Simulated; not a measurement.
# H2Ni6, PBE: a self-consistent calculation at fixed positions

Program: an electronic-structure code (development build), plane waves with its own PAW datasets. The cell is a known structure type with other elements put in, then strained and with its atoms displaced. It was generated, and needn't be a real material.

## Input

Lengths are in Å, energies in eV and positions fractional. Keys for the starting density, mixing and convergence are left out.

```yaml
crystal:
  lattice:
    - [4.817547, -0.027359, -0.044759]
    - [-2.432467, 4.185326, 0.067191]
    - [-0.035706, 0.041277, 3.957472]
  atoms:
    - { symbol: H, position: [0.313427, 0.663284, 0.226805] }
    - { symbol: H, position: [0.676691, 0.324841, 0.753721] }
    - { symbol: Ni, position: [0.860676, 0.66515, 0.253585] }
    - { symbol: Ni, position: [0.17311, 0.829137, 0.774946] }
    - { symbol: Ni, position: [0.339042, 0.196128, 0.266697] }
    - { symbol: Ni, position: [0.136035, 0.307663, 0.735403] }
    - { symbol: Ni, position: [0.814556, 0.172536, 0.265847] }
    - { symbol: Ni, position: [0.691649, 0.859372, 0.750608] }
kpoints:
  mp_grid: { grid: [4, 4, 5], shift: [0.0, 0.0, 0.0] }
magnetization:
  spin_polarized: false
scf:
  occupations: { method: fermi_dirac }
  lower_state_search: "off"
hamiltonian:
  pseudopotentials: { kind: paw }
  xc: pbe
basis:
  ecutwfc: 420
```

## Result

- Free energy: -35065.5755 eV per cell, -4383.1969 eV per atom (its zero depends on the PAW datasets)
- Energy extrapolated to zero smearing: -35065.3693 eV per cell
- Valence electrons: 110
- k-points at the start of the run: 42
- Spin: not polarised

Electrons near each atom are the smooth valence density's integral over a sphere (radii in Å: H 0.66, Ni 1.38). The spheres may overlap, only waves up to 11 Å⁻¹ are summed, and the values aren't ionic charges.

| Atom | Electrons |
|---|---|
| H 1 | 0.47 |
| H 2 | 0.48 |
| Ni 3 | 17.84 |
| Ni 4 | 17.80 |
| Ni 5 | 17.78 |
| Ni 6 | 17.97 |
| Ni 7 | 17.90 |
| Ni 8 | 17.91 |

Long-wave Fourier components of the smooth valence density, as its integral over the cell times exp(-iG·r), in electrons:

| h k l | d, Å | Re | Im |
|---|---|---|---|
| 1 -1 0 | 4.191 | 10.6 | -0.39 |
| 0 1 0 | 4.171 | 15.5 | -3.86 |
| 1 0 0 | 4.151 | 18.9 | 2.02 |
| 0 0 1 | 3.956 | -2.29 | -0.09 |
| 1 -1 -1 | 2.916 | 22.2 | -3.53 |
| 0 1 1 | 2.901 | -20.8 | 11.6 |
| 1 0 -1 | 2.871 | -19.2 | -4.50 |
| 1 0 1 | 2.857 | 19.4 | 2.09 |
| 0 1 -1 | 2.841 | 21.5 | -0.94 |
| 1 -1 1 | 2.840 | -25.7 | -1.24 |
| 1 -2 0 | 2.420 | -23.3 | 8.65 |
| 2 -1 0 | 2.408 | -23.4 | -2.96 |
| 1 1 0 | 2.397 | -21.2 | 5.04 |
| 2 -2 0 | 2.096 | -29.1 | 0.35 |

This state isn't known to be the ground state.
